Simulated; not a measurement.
# C4H8Cl3AsF4, a composed functional: a self-consistent calculation at fixed positions

Program: an electronic-structure code (development build), plane waves with its own PAW datasets. The cell is a crystal's, with a point defect. It was generated, and needn't be a real material.

## Input

Lengths are in Å, energies in eV and positions fractional. Keys for the starting density, mixing and convergence are left out.

```yaml
crystal:
  lattice:
    - [6.811189, 4.300649, 0.007116]
    - [-6.744898, 4.192485, -0.076267]
    - [-1.54156, -0.052291, 4.749488]
  atoms:
    - { symbol: C, position: [0.526788, 0.321945, 0.354518] }
    - { symbol: C, position: [0.036855, 0.82486, 0.37685] }
    - { symbol: C, position: [0.081093, 0.269607, 0.657179] }
    - { symbol: C, position: [0.584251, 0.764141, 0.646464] }
    - { symbol: H, position: [0.36154, 0.230858, 0.29657] }
    - { symbol: H, position: [0.900566, 0.74456, 0.293787] }
    - { symbol: H, position: [0.963452, 0.117468, 0.703884] }
    - { symbol: H, position: [0.469029, 0.627669, 0.720413] }
    - { symbol: H, position: [0.576731, 0.297982, 0.584257] }
    - { symbol: H, position: [0.069738, 0.812314, 0.591859] }
    - { symbol: H, position: [0.073926, 0.327713, 0.411567] }
    - { symbol: H, position: [0.557584, 0.836321, 0.422672] }
    - { symbol: Cl, position: [0.689011, 0.320487, 0.203209] }
    - { symbol: Cl, position: [0.171349, 0.814157, 0.170902] }
    - { symbol: Cl, position: [0.058087, 0.422397, 0.830932] }
    - { symbol: As, position: [0.565461, 0.912477, 0.855465] }
    - { symbol: F, position: [0.018052, 0.001864, 0.251544] }
    - { symbol: F, position: [0.51796, 0.506074, 0.281594] }
    - { symbol: F, position: [0.266696, 0.266866, 0.753746] }
    - { symbol: F, position: [0.743842, 0.764323, 0.71152] }
kpoints:
  mp_grid: { grid: [3, 3, 4], shift: [0.5, 0.0, 0.0] }
magnetization:
  spin_polarized: false
scf:
  occupations: { method: fermi_dirac }
  lower_state_search: "off"
hamiltonian:
  pseudopotentials: { kind: paw }
  xc: { exchange: r2scan, correlation: pbesol }
basis:
  ecutwfc: 500
```

## Result

- Free energy: -12509.3385 eV per cell, -625.4669 eV per atom (its zero depends on the PAW datasets)
- Energy extrapolated to zero smearing: -12509.2541 eV per cell
- Valence electrons: 88
- k-points at the start of the run: 19
- Spin: not polarised

Electrons near each atom are the smooth valence density's integral over a sphere (radii in Å: C 1.06, H 0.66, Cl 1.28, As 1.40, F 0.96). The spheres may overlap, only waves up to 11 Å⁻¹ are summed, and the values aren't ionic charges.

| Atom | Electrons |
|---|---|
| C 1 | 4.53 |
| C 2 | 4.73 |
| C 3 | 4.34 |
| C 4 | 5.36 |
| H 5 | 0.75 |
| H 6 | 0.98 |
| H 7 | 0.78 |
| H 8 | 0.83 |
| H 9 | 0.87 |
| H 10 | 0.96 |
| H 11 | 0.77 |
| H 12 | 0.82 |
| Cl 13 | 6.48 |
| Cl 14 | 6.44 |
| Cl 15 | 6.40 |
| As 16 | 14.11 |
| F 17 | 6.82 |
| F 18 | 6.81 |
| F 19 | 6.79 |
| F 20 | 7.04 |

Long-wave Fourier components of the smooth valence density, as the integral over the cell of the density times exp(-iG·r), in electrons:

| h k l | d, Å | Re | Im |
|---|---|---|---|
| 1 0 0 | 7.129 | -7.13 | 3.23 |
| 0 1 0 | 7.064 | 6.18 | 4.61 |
| 1 -1 0 | 6.460 | 13.2 | 5.94 |
| 0 0 1 | 4.758 | 0.32 | 5.16 |
| 1 -1 -1 | 4.544 | 16.2 | 7.41 |
| 1 0 -1 | 4.337 | -1.12 | 5.56 |
| 0 1 1 | 4.257 | 2.18 | 5.79 |
| 1 1 0 | 4.246 | -6.70 | -2.01 |
| 2 -1 0 | 3.856 | -1.40 | -8.24 |
| 1 -2 0 | 3.825 | 0.87 | 6.57 |
| 0 1 -1 | 3.695 | 8.26 | -2.88 |
| 1 0 1 | 3.663 | -4.58 | -5.83 |
| 2 0 0 | 3.564 | 15.8 | -25.6 |
| 0 2 0 | 3.532 | -9.22 | 26.8 |

This state isn't known to be the ground state.
